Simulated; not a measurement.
# Rb2Fe4S6, r2SCAN: a self-consistent calculation at fixed positions

Program: an electronic-structure code (development build), plane waves with its own PAW datasets. The cell is a known structure type with other elements put in, then strained and with its atoms displaced. It was generated, and needn't be a real material.

## Input

Lengths are in Å, energies in eV and positions fractional. Keys for the starting density, mixing and convergence are left out.

```yaml
crystal:
  lattice:
    - [4.81411, 5.802781, -0.133844]
    - [4.844319, -5.827609, -0.00169]
    - [0.078052, 0.062548, -5.432808]
  atoms:
    - { symbol: Rb, position: [0.671433, 0.330467, 0.738609] }
    - { symbol: Rb, position: [0.330162, 0.667804, 0.258675] }
    - { symbol: Fe, position: [0.858318, 0.857354, 0.996823] }
    - { symbol: Fe, position: [0.1414, 0.139814, 0.502819] }
    - { symbol: Fe, position: [0.148431, 0.143396, 0.998667] }
    - { symbol: Fe, position: [0.860329, 0.857228, 0.504482] }
    - { symbol: S, position: [0.113216, 0.890479, 0.750147] }
    - { symbol: S, position: [0.882822, 0.119578, 0.255127] }
    - { symbol: S, position: [0.626445, 0.830902, 0.755273] }
    - { symbol: S, position: [0.375584, 0.160651, 0.256267] }
    - { symbol: S, position: [0.831999, 0.623272, 0.248111] }
    - { symbol: S, position: [0.164965, 0.382665, 0.746737] }
kpoints:
  mp_grid: { grid: [3, 3, 4], shift: [0.0, 0.0, 0.0] }
magnetization:
  spin_polarized: false
scf:
  occupations: { method: fermi_dirac }
  lower_state_search: "off"
hamiltonian:
  pseudopotentials: { kind: paw }
  xc: r2scan
basis:
  ecutwfc: 500
```

## Result

- Free energy: -29939.9608 eV per cell, -2494.9967 eV per atom (its zero depends on the PAW datasets)
- Energy extrapolated to zero smearing: -29939.7938 eV per cell
- Valence electrons: 118
- k-points at the start of the run: 19
- Spin: not polarised

Electrons near each atom are the smooth valence density's integral over a sphere (radii in Å: Rb 1.40, Fe 1.40, S 1.32). The spheres may overlap, only waves up to 11 Å⁻¹ are summed, and the values aren't ionic charges.

| Atom | Electrons |
|---|---|
| Rb 1 | 7.44 |
| Rb 2 | 7.44 |
| Fe 3 | 15.93 |
| Fe 4 | 15.96 |
| Fe 5 | 15.84 |
| Fe 6 | 15.93 |
| S 7 | 5.44 |
| S 8 | 5.32 |
| S 9 | 5.38 |
| S 10 | 5.37 |
| S 11 | 5.33 |
| S 12 | 5.31 |

Long-wave Fourier components of the smooth valence density, as the integral over the cell of the density times exp(-iG·r), in electrons:

| h k l | d, Å | Re | Im |
|---|---|---|---|
| 0 1 0 | 7.449 | 35.7 | 0.12 |
| 1 0 0 | 7.408 | 35.8 | -0.26 |
| 1 -1 0 | 5.814 | 56.1 | -0.84 |
| 0 0 1 | 5.430 | -1.07 | 1.06 |
| 1 1 0 | 4.828 | -7.85 | -0.12 |
| 1 0 1 | 4.458 | -4.34 | 0.76 |
| 0 1 1 | 4.403 | 3.42 | 0.89 |
| 0 1 -1 | 4.373 | -3.30 | -0.22 |
| 1 0 -1 | 4.305 | 3.61 | -0.96 |
| 1 -1 1 | 4.015 | 2.42 | 1.23 |
| 1 -1 -1 | 3.924 | -1.71 | -1.24 |
| 0 2 0 | 3.724 | -18.4 | -0.37 |
| 2 0 0 | 3.704 | -19.6 | 0.34 |
| 1 1 1 | 3.660 | -2.10 | -0.09 |

This state isn't known to be the ground state. Spin polarisation was switched off, and a magnetic state may lie much lower.
